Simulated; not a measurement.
# Ga3Pr3Mg3, a composed functional: a self-consistent calculation at fixed positions

Program: an electronic-structure code (development build), plane waves with its own PAW datasets. The cell is a crystal's, with a point defect. It was generated, and needn't be a real material.

## Input

Lengths are in Å, energies in eV and positions fractional. Keys for the starting density, mixing and convergence are left out.

```yaml
crystal:
  lattice:
    - [3.701638, 6.307673, 0.013036]
    - [-3.664112, 6.286007, 0.017502]
    - [-0.002706, 0.010681, 4.449043]
  atoms:
    - { symbol: Ga, position: [0.430481, 0.559284, 0.998146] }
    - { symbol: Pr, position: [0.568275, 0.00968, 0.010832] }
    - { symbol: Pr, position: [0.036761, 0.394767, 0.997533] }
    - { symbol: Ga, position: [0.985516, 0.004709, 0.978187] }
    - { symbol: Ga, position: [0.332553, 0.342981, 0.501968] }
    - { symbol: Pr, position: [0.685577, 0.658246, 0.482578] }
    - { symbol: Mg, position: [0.757037, 0.269984, 0.471192] }
    - { symbol: Mg, position: [0.242932, 0.007988, 0.485783] }
    - { symbol: Mg, position: [0.992289, 0.747496, 0.54546] }
kpoints:
  mp_grid: { grid: [3, 3, 4], shift: [0.0, 0.0, 0.5] }
magnetization:
  spin_polarized: false
scf:
  occupations: { method: gaussian, width: 0.035 }
  lower_state_search: standard
hamiltonian:
  pseudopotentials: { kind: paw }
  xc: { exchange: r2scan, correlation: pbe }
basis:
  ecutwfc: 500
```

## Result

- Free energy: -37986.3081 eV per cell, -4220.7009 eV per atom (its zero depends on the PAW datasets)
- Energy extrapolated to zero smearing: -37986.3008 eV per cell
- Valence electrons: 108
- k-points at the start of the run: 18
- Spin: not polarised

Electrons near each atom are the smooth valence density's integral over a sphere (radii in Å: Ga 1.40, Pr 1.40, Mg 1.40). The spheres may overlap, only waves up to 11 Å⁻¹ are summed, and the values aren't ionic charges.

| Atom | Electrons |
|---|---|
| Ga 1 | 11.74 |
| Pr 2 | 10.51 |
| Pr 3 | 10.51 |
| Ga 4 | 12.01 |
| Ga 5 | 12.06 |
| Pr 6 | 10.77 |
| Mg 7 | 9.05 |
| Mg 8 | 8.99 |
| Mg 9 | 9.09 |

Long-wave Fourier components of the smooth valence density, as the integral over the cell of the density times exp(-iG·r), in electrons:

| h k l | d, Å | Re | Im |
|---|---|---|---|
| 1 0 0 | 6.375 | 1.61 | -2.09 |
| 0 1 0 | 6.342 | -1.50 | -4.57 |
| 1 1 0 | 6.297 | 1.89 | 2.30 |
| 0 0 1 | 4.449 | -5.09 | 0.43 |
| 1 -1 0 | 3.683 | 16.3 | 0.05 |
| 2 1 0 | 3.656 | 8.57 | 2.75 |
| 1 0 1 | 3.651 | 2.59 | 4.10 |
| 0 1 1 | 3.648 | 2.10 | 2.17 |
| 1 0 -1 | 3.646 | -0.58 | -4.23 |
| 1 1 1 | 3.642 | 5.21 | 0.72 |
| 1 2 0 | 3.638 | 4.34 | -3.62 |
| 0 1 -1 | 3.636 | 7.66 | 1.18 |
| 1 1 -1 | 3.625 | 12.6 | -0.71 |
| 2 0 0 | 3.187 | 8.39 | 6.28 |

This state isn't known to be the ground state. Spin polarisation was switched off, and a magnetic state may lie much lower.
